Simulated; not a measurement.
# Er4P8Pt4, r2SCAN +U: a self-consistent calculation at fixed positions

Program: an electronic-structure code (development build), plane waves with its own PAW datasets. The cell is a known structure type with other elements put in, at an estimated volume. It was generated, and needn't be a real material.

## Input

Lengths are in Å, energies in eV and positions fractional. Keys for the starting density, mixing and convergence are left out.

```yaml
crystal:
  lattice:
    - [3.817687, 0.0, 0.0]
    - [0.0, 19.654394, 0.0]
    - [-0.005987, 0.0, 3.808492]
  atoms:
    - { symbol: Er, position: [0.2305, 0.11717, 0.7509] }
    - { symbol: Er, position: [0.2695, 0.61717, 0.7491] }
    - { symbol: Er, position: [0.7695, 0.88283, 0.2491] }
    - { symbol: Er, position: [0.7305, 0.38283, 0.2509] }
    - { symbol: P, position: [0.289, 0.9989, 0.245] }
    - { symbol: P, position: [0.211, 0.4989, 0.255] }
    - { symbol: P, position: [0.711, 0.0011, 0.755] }
    - { symbol: P, position: [0.789, 0.5011, 0.745] }
    - { symbol: Pt, position: [0.2301, 0.2514, 0.2512] }
    - { symbol: Pt, position: [0.2699, 0.7514, 0.2488] }
    - { symbol: Pt, position: [0.7699, 0.7486, 0.7488] }
    - { symbol: Pt, position: [0.7301, 0.2486, 0.7512] }
    - { symbol: P, position: [0.2309, 0.3302, 0.7522] }
    - { symbol: P, position: [0.2691, 0.8302, 0.7478] }
    - { symbol: P, position: [0.7691, 0.6698, 0.2478] }
    - { symbol: P, position: [0.7309, 0.1698, 0.2522] }
kpoints:
  mp_grid: { grid: [5, 1, 5], shift: [0.0, 0.0, 0.0] }
magnetization:
  spin_polarized: false
scf:
  occupations: { method: fermi_dirac }
hamiltonian:
  pseudopotentials: { kind: paw }
  xc: r2scan
  hubbard:
    projectors: all-electron-ortho-atomic
    sites: [{ species: Er, l: f, u_eff: 4.81 }]
basis:
  ecutwfc: 500
```

## Result

- Free energy: -104616.5052 eV per cell, -6538.5316 eV per atom (its zero depends on the PAW datasets)
- Energy extrapolated to zero smearing: -104616.3290 eV per cell
- Valence electrons: 200
- k-points at the start of the run: 13
- Spin: not polarised

Electrons near each atom are the smooth valence density's integral over a sphere (radii in Å: Er 1.40, P 1.39, Pt 1.40). The spheres may overlap, only waves up to 11 Å⁻¹ are summed, and the values aren't ionic charges.

| Atom | Electrons |
|---|---|
| Er 1 | 20.12 |
| Er 2 | 20.12 |
| Er 3 | 20.12 |
| Er 4 | 20.12 |
| P 5 | 4.40 |
| P 6 | 4.40 |
| P 7 | 4.40 |
| P 8 | 4.40 |
| Pt 9 | 17.35 |
| Pt 10 | 17.35 |
| Pt 11 | 17.35 |
| Pt 12 | 17.35 |
| P 13 | 4.88 |
| P 14 | 4.88 |
| P 15 | 4.88 |
| P 16 | 4.88 |

Eigenvalues of the Hubbard occupation matrices (for one spin):

- Er 1 4f: 0.01 0.95 0.96 0.99 0.99 0.99 0.99
- Er 2 4f: 0.01 0.95 0.96 0.99 0.99 0.99 0.99
- Er 3 4f: 0.01 0.95 0.96 0.99 0.99 0.99 0.99
- Er 4 4f: 0.01 0.95 0.96 0.99 0.99 0.99 0.99

Long-wave Fourier components of the smooth valence density, as its integral over the cell times exp(-iG·r), in electrons:

| h k l | d, Å | Re | Im |
|---|---|---|---|
| 0 2 0 | 9.827 | -51.5 | 0.00 |
| 0 4 0 | 4.914 | -5.70 | 0.00 |
| 1 1 0 | 3.748 | 2.81 | 0.00 |
| 1 -1 0 | 3.748 | 2.81 | 0.00 |
| 0 1 1 | 3.739 | 0.54 | 0.00 |
| 0 1 -1 | 3.739 | 0.54 | 0.00 |
| 1 2 0 | 3.559 | -54.5 | 0.00 |
| 1 -2 0 | 3.559 | 54.5 | 0.00 |
| 0 2 1 | 3.551 | 56.9 | 0.00 |
| 0 2 -1 | 3.551 | -56.9 | 0.00 |
| 1 3 0 | 3.299 | -5.38 | 0.00 |
| 1 -3 0 | 3.299 | -5.38 | 0.00 |
| 0 3 1 | 3.293 | 0.17 | 0.00 |
| 0 3 -1 | 3.293 | 0.17 | 0.00 |

This state isn't known to be the ground state.
